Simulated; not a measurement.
# Cr2Cl4, a composed functional: a self-consistent calculation at fixed positions

Program: an electronic-structure code (development build), plane waves with its own PAW datasets. The cell matches entry 2310476 of the Crystallography Open Database, at 1.016 times its volume per atom.

## Input

Lengths are in Å, energies in eV and positions fractional. Keys for the starting density, mixing and convergence are left out.

```yaml
crystal:
  lattice:
    - [6.656945, 0.0, 0.0]
    - [0.0, 5.98934, 0.0]
    - [0.0, 0.0, 3.498893]
  atoms:
    - { symbol: Cr, position: [0.0, 0.0, 0.0], spin: 3.0 }
    - { symbol: Cr, position: [0.5, 0.5, 0.5], spin: -3.0 }
    - { symbol: Cl, position: [0.359, 0.27, 0.0] }
    - { symbol: Cl, position: [0.641, 0.73, 0.0] }
    - { symbol: Cl, position: [0.859, 0.23, 0.5] }
    - { symbol: Cl, position: [0.141, 0.77, 0.5] }
kpoints:
  mp_grid: { grid: [3, 3, 5], shift: [0, 0, 0] }
magnetization:
  spin_polarized: true
scf:
  occupations: { method: fermi_dirac }
hamiltonian:
  pseudopotentials: { kind: paw }
  xc: { exchange: pbe, correlation: pbe, exx: { coeff: 0.397 } }
basis:
  ecutwfc: 420
```

## Result

- Free energy: -11086.7446 eV per cell, -1847.7908 eV per atom (its zero depends on the PAW datasets)
- Energy extrapolated to zero smearing: -11086.7446 eV per cell
- Valence electrons: 56
- k-points at the start of the run: 15
- Spin: collinear
- Total spin moment of the cell: about 0.0 μB

Electrons near each atom are the smooth valence density's integral over a sphere (radii in Å: Cr 1.40, Cl 1.28). The spheres may overlap, only waves up to 11 Å⁻¹ are summed, and the values aren't ionic charges. The spin moments are the program's own, from other spheres that don't overlap.

| Atom | Electrons | Spin moment, μB |
|---|---|---|
| Cr 1 | 12.94 | 3.51 |
| Cr 2 | 12.94 | -3.51 |
| Cl 3 | 6.31 | 0.02 |
| Cl 4 | 6.31 | 0.02 |
| Cl 5 | 6.31 | -0.02 |
| Cl 6 | 6.31 | -0.02 |

Long-wave Fourier components of the smooth valence density, as its integral over the cell times exp(-iG·r), in electrons:

| h k l | d, Å | Re | Im |
|---|---|---|---|
| 1 1 0 | 4.452 | 24.1 | 0.00 |
| 1 -1 0 | 4.452 | 24.1 | 0.00 |
| 2 0 0 | 3.329 | 16.7 | 0.00 |
| 1 0 1 | 3.097 | 9.65 | 0.00 |
| 1 0 -1 | 3.097 | 9.65 | 0.00 |
| 0 1 1 | 3.021 | 16.9 | 0.00 |
| 0 1 -1 | 3.021 | 16.9 | 0.00 |
| 0 2 0 | 2.995 | 5.16 | 0.00 |
| 2 1 0 | 2.909 | 13.0 | 0.00 |
| 2 -1 0 | 2.909 | -13.0 | 0.00 |
| 1 1 1 | 2.751 | -9.47 | 0.00 |
| 1 1 -1 | 2.751 | -9.47 | 0.00 |
| 1 -1 1 | 2.751 | 9.47 | 0.00 |
| 1 -1 -1 | 2.751 | 9.47 | 0.00 |

This state isn't known to be the ground state.
